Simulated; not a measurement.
# Tm4S6, r2SCAN: a self-consistent calculation at fixed positions

Program: an electronic-structure code (development build), plane waves with its own PAW datasets. The cell matches entry 9007753 of the Crystallography Open Database, at 1.042 times its volume per atom.

## Input

Lengths are in Å, energies in eV and positions fractional. Keys for the starting density, mixing and convergence are left out.

```yaml
crystal:
  lattice:
    - [6.861158, 0.0, 0.0]
    - [-3.430579, 1.980642, 6.162339]
    - [-3.430579, -5.941937, 0.0]
  atoms:
    - { symbol: Tm, position: [0.70014, 0.05021, 0.35007] }
    - { symbol: Tm, position: [0.29986, 0.44979, 0.14993] }
    - { symbol: Tm, position: [0.29986, 0.94979, 0.64993] }
    - { symbol: Tm, position: [0.70014, 0.55021, 0.85007] }
    - { symbol: S, position: [0.8026, 0.75, 0.25] }
    - { symbol: S, position: [0.1974, 0.75, 0.9474] }
    - { symbol: S, position: [0.5, 0.75, 0.5526] }
    - { symbol: S, position: [0.1974, 0.25, 0.75] }
    - { symbol: S, position: [0.8026, 0.25, 0.0526] }
    - { symbol: S, position: [0.5, 0.25, 0.4474] }
kpoints:
  mp_grid: { grid: [4, 3, 3], shift: [0.5, 0.5, 0.5] }
magnetization:
  spin_polarized: false
scf:
  occupations: { method: gaussian, width: 0.0415 }
  lower_state_search: standard
hamiltonian:
  pseudopotentials: { kind: paw }
  xc: r2scan
basis:
  ecutwfc: 500
```

## Result

- Free energy: -57141.9816 eV per cell, -5714.1982 eV per atom (its zero depends on the PAW datasets)
- Energy extrapolated to zero smearing: -57141.9616 eV per cell
- Valence electrons: 128
- k-points at the start of the run: 18
- Spin: not polarised

Electrons near each atom are the smooth valence density's integral over a sphere (radii in Å: Tm 1.40, S 1.32). The spheres may overlap, only waves up to 11 Å⁻¹ are summed, and the values aren't ionic charges.

| Atom | Electrons |
|---|---|
| Tm 1 | 20.77 |
| Tm 2 | 20.77 |
| Tm 3 | 20.77 |
| Tm 4 | 20.77 |
| S 5 | 5.37 |
| S 6 | 5.37 |
| S 7 | 5.37 |
| S 8 | 5.37 |
| S 9 | 5.37 |
| S 10 | 5.37 |

Long-wave Fourier components of the smooth valence density, as the integral over the cell of the density times exp(-iG·r), in electrons:

| h k l | d, Å | Re | Im |
|---|---|---|---|
| 0 1 -1 | 4.998 | -27.1 | 0.00 |
| 1 0 0 | 4.998 | -27.1 | 0.00 |
| 1 -1 -1 | 4.998 | -27.1 | 0.00 |
| 1 1 -1 | 3.648 | -53.5 | 0.00 |
| 0 1 1 | 3.648 | -53.5 | 0.00 |
| 1 -2 0 | 3.648 | -53.5 | 0.00 |
| 2 -1 -1 | 3.431 | 57.9 | 0.00 |
| 1 -1 1 | 3.431 | 57.9 | 0.00 |
| 1 0 -2 | 3.431 | 57.9 | 0.00 |
| 0 2 0 | 3.081 | 34.9 | 0.00 |
| 1 0 1 | 2.997 | 13.4 | 0.00 |
| 1 1 -2 | 2.997 | 13.4 | 0.00 |
| 2 0 -1 | 2.997 | -13.4 | 0.00 |
| 2 -2 -1 | 2.997 | 13.4 | 0.00 |

This state isn't known to be the ground state. Spin polarisation was switched off, and a magnetic state may lie much lower.
